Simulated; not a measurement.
# Ga2Ba3H, PBE: a self-consistent calculation at fixed positions

Program: an electronic-structure code (development build), plane waves with its own PAW datasets. The system is an isolated atom, molecule or cluster in a periodic box.

## Input

Lengths are in Å, energies in eV and positions fractional. Keys for the starting density, mixing and convergence are left out.

```yaml
crystal:
  lattice:
    - [19.374092, 0.0, 0.0]
    - [0.0, 19.374092, 0.0]
    - [0.0, 0.0, 19.374092]
  atoms:
    - { symbol: Ga, position: [0.5, 0.5, 0.5] }
    - { symbol: Ba, position: [0.611000555, 0.43591377, 0.624507324] }
    - { symbol: H, position: [0.5, 0.5, 0.59074862] }
    - { symbol: Ba, position: [0.388977242, 0.43591377, 0.624507324] }
    - { symbol: Ba, position: [0.499988899, 0.628191688, 0.624507324] }
    - { symbol: Ga, position: [0.722023313, 0.5, 0.5] }
kpoints:
  mp_grid: { grid: [1, 1, 1], shift: [0.0, 0.0, 0.0] }
magnetization:
  spin_polarized: false
scf:
  occupations: { method: gaussian, width: 0.1784 }
  lower_state_search: "off"
hamiltonian:
  pseudopotentials: { kind: paw }
  xc: pbe
basis:
  ecutwfc: 420
```

## Result

- Free energy: -25425.4810 eV per cell, -4237.5802 eV per atom (its zero depends on the PAW datasets)
- Energy extrapolated to zero smearing: -25425.3993 eV per cell
- Valence electrons: 57
- k-points at the start of the run: 1
- Spin: not polarised

Electrons near each atom are the smooth valence density's integral over a sphere (radii in Å: Ga 1.40, Ba 1.40, H 0.66). The spheres may overlap, only waves up to 11 Å⁻¹ are summed, and the values aren't ionic charges.

| Atom | Electrons |
|---|---|
| Ga 1 | 11.77 |
| Ba 2 | 7.31 |
| H 3 | 0.68 |
| Ba 4 | 7.29 |
| Ba 5 | 7.29 |
| Ga 6 | 11.53 |

Long-wave Fourier components of the smooth valence density, as its integral over the cell times exp(-iG·r), in electrons:

| h k l | d, Å | Re | Im |
|---|---|---|---|
| 0 0 1 | 19.374 | -47.2 | 20.7 |
| 0 1 0 | 19.374 | -51.3 | -0.54 |
| 1 0 0 | 19.374 | -40.6 | 12.7 |
| 0 1 1 | 13.700 | 43.6 | -16.7 |
| 0 1 -1 | 13.700 | 42.9 | 17.4 |
| 1 0 1 | 13.700 | 32.7 | -29.6 |
| 1 0 -1 | 13.700 | 32.6 | 4.44 |
| 1 1 0 | 13.700 | 35.8 | -13.6 |
| 1 -1 0 | 13.700 | 35.8 | -11.5 |
| 1 1 1 | 11.186 | -28.5 | 27.1 |
| 1 1 -1 | 11.186 | -30.0 | -0.71 |
| 1 -1 1 | 11.186 | -30.0 | 25.6 |
| 1 -1 -1 | 11.186 | -28.5 | -2.14 |
| 0 0 2 | 9.687 | 25.7 | -26.7 |

This state isn't known to be the ground state.
